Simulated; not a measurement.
# Ag9I3S3, r2SCAN: a self-consistent calculation at fixed positions

Program: an electronic-structure code (development build), plane waves with its own PAW datasets. The cell is a slab in vacuum. It was generated, and needn't be a real material.

## Input

Lengths are in Å, energies in eV and positions fractional. Keys for the starting density, mixing and convergence are left out.

```yaml
crystal:
  lattice:
    - [5.015443, 0.0, 0.0]
    - [-0.003602, -5.033798, 0.0]
    - [0.0, 0.0, 25.683145]
  atoms:
    - { symbol: Ag, position: [0.515352, 0.976289, 0.116644] }
    - { symbol: Ag, position: [0.497188, 0.958424, 0.31499] }
    - { symbol: Ag, position: [0.490676, 0.984496, 0.516578] }
    - { symbol: Ag, position: [0.022494, 0.394914, 0.144751] }
    - { symbol: Ag, position: [0.053214, 0.406382, 0.344955] }
    - { symbol: Ag, position: [0.068935, 0.387513, 0.54404] }
    - { symbol: Ag, position: [0.422953, 0.50295, 0.057069] }
    - { symbol: Ag, position: [0.4213, 0.500416, 0.242504] }
    - { symbol: Ag, position: [0.433041, 0.497722, 0.440056] }
    - { symbol: I, position: [0.001168, 0.997016, 0.045584] }
    - { symbol: I, position: [0.003399, 0.999167, 0.236287] }
    - { symbol: I, position: [0.033425, 0.995134, 0.44319] }
    - { symbol: S, position: [0.534945, 0.563042, 0.157876] }
    - { symbol: S, position: [0.550212, 0.51369, 0.352391] }
    - { symbol: S, position: [0.554387, 0.518971, 0.541709] }
kpoints:
  mp_grid: { grid: [4, 4, 1], shift: [0.0, 0.0, 0.0] }
magnetization:
  spin_polarized: false
scf:
  occupations: { method: fermi_dirac }
  lower_state_search: "off"
hamiltonian:
  pseudopotentials: { kind: paw }
  xc: r2scan
basis:
  ecutwfc: 500
```

## Result

- Free energy: -93737.0791 eV per cell, -6249.1386 eV per atom (its zero depends on the PAW datasets)
- Energy extrapolated to zero smearing: -93737.0588 eV per cell
- Valence electrons: 240
- k-points at the start of the run: 10
- Spin: not polarised

Electrons near each atom are the smooth valence density's integral over a sphere (radii in Å: Ag 1.40, I 1.40, S 1.32). The spheres may overlap, only waves up to 11 Å⁻¹ are summed, and the values aren't ionic charges.

| Atom | Electrons |
|---|---|
| Ag 1 | 18.01 |
| Ag 2 | 17.91 |
| Ag 3 | 17.95 |
| Ag 4 | 17.89 |
| Ag 5 | 17.91 |
| Ag 6 | 17.89 |
| Ag 7 | 17.83 |
| Ag 8 | 18.02 |
| Ag 9 | 18.02 |
| I 10 | 15.03 |
| I 11 | 15.05 |
| I 12 | 15.06 |
| S 13 | 5.47 |
| S 14 | 5.39 |
| S 15 | 5.28 |

Long-wave Fourier components of the smooth valence density, as its integral over the cell times exp(-iG·r), in electrons:

| h k l | d, Å | Re | Im |
|---|---|---|---|
| 0 0 1 | 25.683 | -32.7 | -121 |
| 0 0 2 | 12.842 | 31.9 | -24.0 |
| 0 0 3 | 8.561 | -28.9 | -24.5 |
| 0 0 4 | 6.421 | 15.3 | -40.3 |
| 0 0 5 | 5.137 | -34.8 | -2.14 |
| 0 1 0 | 5.034 | -11.0 | -17.6 |
| 1 0 0 | 5.015 | -17.5 | -35.2 |
| 0 1 1 | 4.940 | 1.59 | 13.7 |
| 0 1 -1 | 4.940 | 11.7 | 2.48 |
| 1 0 1 | 4.923 | -12.4 | 20.6 |
| 1 0 -1 | 4.923 | 19.4 | -1.01 |
| 0 1 2 | 4.687 | -1.38 | -3.50 |
| 0 1 -2 | 4.687 | 9.16 | -4.58 |
| 1 0 2 | 4.672 | -1.68 | -7.70 |

This state isn't known to be the ground state.
